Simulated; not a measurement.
# Al2K2O4, a composed functional: a self-consistent calculation at fixed positions

Program: an electronic-structure code (development build), plane waves with its own PAW datasets. The cell is strained, with displaced atoms. It was generated, and needn't be a real material.

## Input

Lengths are in Å, energies in eV and positions fractional. Keys for the starting density, mixing and convergence are left out.

```yaml
crystal:
  lattice:
    - [-0.007298, 4.029056, 4.025824]
    - [4.038582, -0.01585, 4.034376]
    - [4.039705, 4.038731, -0.016973]
  atoms:
    - { symbol: Al, position: [0.08892, 0.128821, 0.141332] }
    - { symbol: Al, position: [0.895493, 0.869074, 0.898148] }
    - { symbol: K, position: [0.360185, 0.384288, 0.391458] }
    - { symbol: K, position: [0.684057, 0.559829, 0.654691] }
    - { symbol: O, position: [0.046882, 0.92446, 0.044681] }
    - { symbol: O, position: [0.455086, 0.029895, 0.030473] }
    - { symbol: O, position: [0.993462, 0.985403, 0.535098] }
    - { symbol: O, position: [0.995468, 0.548599, 0.963099] }
kpoints:
  mp_grid: { grid: [4, 4, 4], shift: [0.5, 0.5, 0.5] }
magnetization:
  spin_polarized: false
scf:
  occupations: { method: fermi_dirac }
  lower_state_search: "off"
hamiltonian:
  pseudopotentials: { kind: paw }
  xc:
    exchange: { pbe: { weight: 1.0, kappa: 1.036, mu: 0.1886 } }
    correlation: { pbe: { weight: 1.0, beta: 0.0516 } }
basis:
  ecutwfc: 420
```

## Result

- Free energy: -6411.5931 eV per cell, -801.4491 eV per atom (its zero depends on the PAW datasets)
- Energy extrapolated to zero smearing: -6411.5931 eV per cell
- Valence electrons: 48
- k-points at the start of the run: 32
- Spin: not polarised

Electrons near each atom are the smooth valence density's integral over a sphere (radii in Å: Al 1.40, K 1.40, O 0.95). The spheres may overlap, only waves up to 11 Å⁻¹ are summed, and the values aren't ionic charges.

| Atom | Electrons |
|---|---|
| Al 1 | 4.23 |
| Al 2 | 5.46 |
| K 3 | 7.81 |
| K 4 | 7.81 |
| O 5 | 5.88 |
| O 6 | 5.72 |
| O 7 | 5.78 |
| O 8 | 5.85 |

Long-wave Fourier components of the smooth valence density, as the integral over the cell of the density times exp(-iG·r), in electrons:

| h k l | d, Å | Re | Im |
|---|---|---|---|
| 0 0 1 | 4.677 | 3.76 | 0.99 |
| 0 1 0 | 4.675 | 1.29 | 1.73 |
| 1 0 0 | 4.662 | 6.26 | -1.74 |
| 1 1 1 | 4.651 | -3.00 | -0.21 |
| 0 1 1 | 4.043 | 1.95 | 0.22 |
| 1 0 1 | 4.042 | -3.88 | -0.16 |
| 1 1 0 | 4.038 | 0.31 | 2.68 |
| 0 1 -1 | 2.866 | 9.04 | 7.09 |
| 1 -1 0 | 2.861 | 8.34 | -9.57 |
| 1 0 -1 | 2.860 | 10.7 | -4.03 |
| 1 1 2 | 2.856 | -10.1 | -0.08 |
| 1 2 1 | 2.854 | -10.3 | 0.71 |
| 2 1 1 | 2.848 | -9.95 | 1.69 |
| 1 -1 1 | 2.442 | -10.5 | -4.62 |

This state isn't known to be the ground state.
